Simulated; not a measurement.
# Al3Y3Ge2Ni, r2SCAN: a self-consistent calculation at fixed positions

Program: an electronic-structure code (development build), plane waves with its own PAW datasets. The cell is strained, with displaced atoms. It was generated, and needn't be a real material.

## Input

Lengths are in Å, energies in eV and positions fractional. Keys for the starting density, mixing and convergence are left out.

```yaml
crystal:
  lattice:
    - [3.452884, 6.124502, 0.002327]
    - [-3.346441, 6.063047, 0.044891]
    - [-0.025463, 0.016308, 4.139618]
  atoms:
    - { symbol: Al, position: [0.213576, 0.793808, 0.491157] }
    - { symbol: Al, position: [0.786155, 0.998917, 0.521274] }
    - { symbol: Al, position: [0.00901, 0.234888, 0.524166] }
    - { symbol: "Y", position: [0.571996, 0.397539, 0.004636] }
    - { symbol: "Y", position: [0.402434, 0.998474, 0.035501] }
    - { symbol: "Y", position: [0.985396, 0.586878, 0.998371] }
    - { symbol: Ge, position: [0.337967, 0.337262, 0.509539] }
    - { symbol: Ge, position: [0.641583, 0.664173, 0.518032] }
    - { symbol: Ni, position: [0.998669, 0.007618, 0.974558] }
kpoints:
  mp_grid: { grid: [3, 3, 4], shift: [0.5, 0.5, 0.5] }
magnetization:
  spin_polarized: false
scf:
  occupations: { method: cold, width: 0.0588 }
  lower_state_search: "off"
hamiltonian:
  pseudopotentials: { kind: paw }
  xc: r2scan
basis:
  ecutwfc: 500
```

## Result

- Free energy: -27658.1934 eV per cell, -3073.1326 eV per atom (its zero depends on the PAW datasets)
- Energy extrapolated to zero smearing: -27658.1942 eV per cell
- Valence electrons: 88
- k-points at the start of the run: 18
- Spin: not polarised

Electrons near each atom are the smooth valence density's integral over a sphere (radii in Å: Al 1.40, Y 1.40, Ge 1.40, Ni 1.38). The spheres may overlap, only waves up to 11 Å⁻¹ are summed, and the values aren't ionic charges.

| Atom | Electrons |
|---|---|
| Al 1 | 2.26 |
| Al 2 | 2.18 |
| Al 3 | 2.20 |
| Y 4 | 8.95 |
| Y 5 | 8.97 |
| Y 6 | 8.91 |
| Ge 7 | 13.21 |
| Ge 8 | 13.18 |
| Ni 9 | 17.85 |

Long-wave Fourier components of the smooth valence density, as its integral over the cell times exp(-iG·r), in electrons:

| h k l | d, Å | Re | Im |
|---|---|---|---|
| 1 1 0 | 6.093 | 2.84 | -1.02 |
| 1 0 0 | 5.982 | -1.24 | -1.33 |
| 0 1 0 | 5.892 | 0.71 | -1.42 |
| 0 0 1 | 4.139 | 10.1 | 3.03 |
| 2 1 0 | 3.515 | 24.9 | 10.4 |
| 1 2 0 | 3.460 | 29.3 | -11.9 |
| 1 1 1 | 3.437 | 17.2 | 2.80 |
| 1 0 -1 | 3.415 | 22.1 | -1.94 |
| 1 1 -1 | 3.411 | 17.4 | -2.18 |
| 0 1 1 | 3.411 | 19.5 | -0.88 |
| 1 -1 0 | 3.399 | 27.9 | -8.96 |
| 1 0 1 | 3.393 | 19.6 | 3.49 |
| 0 1 -1 | 3.364 | 20.1 | -1.36 |
| 2 2 0 | 3.046 | 9.73 | 0.33 |

This state isn't known to be the ground state.
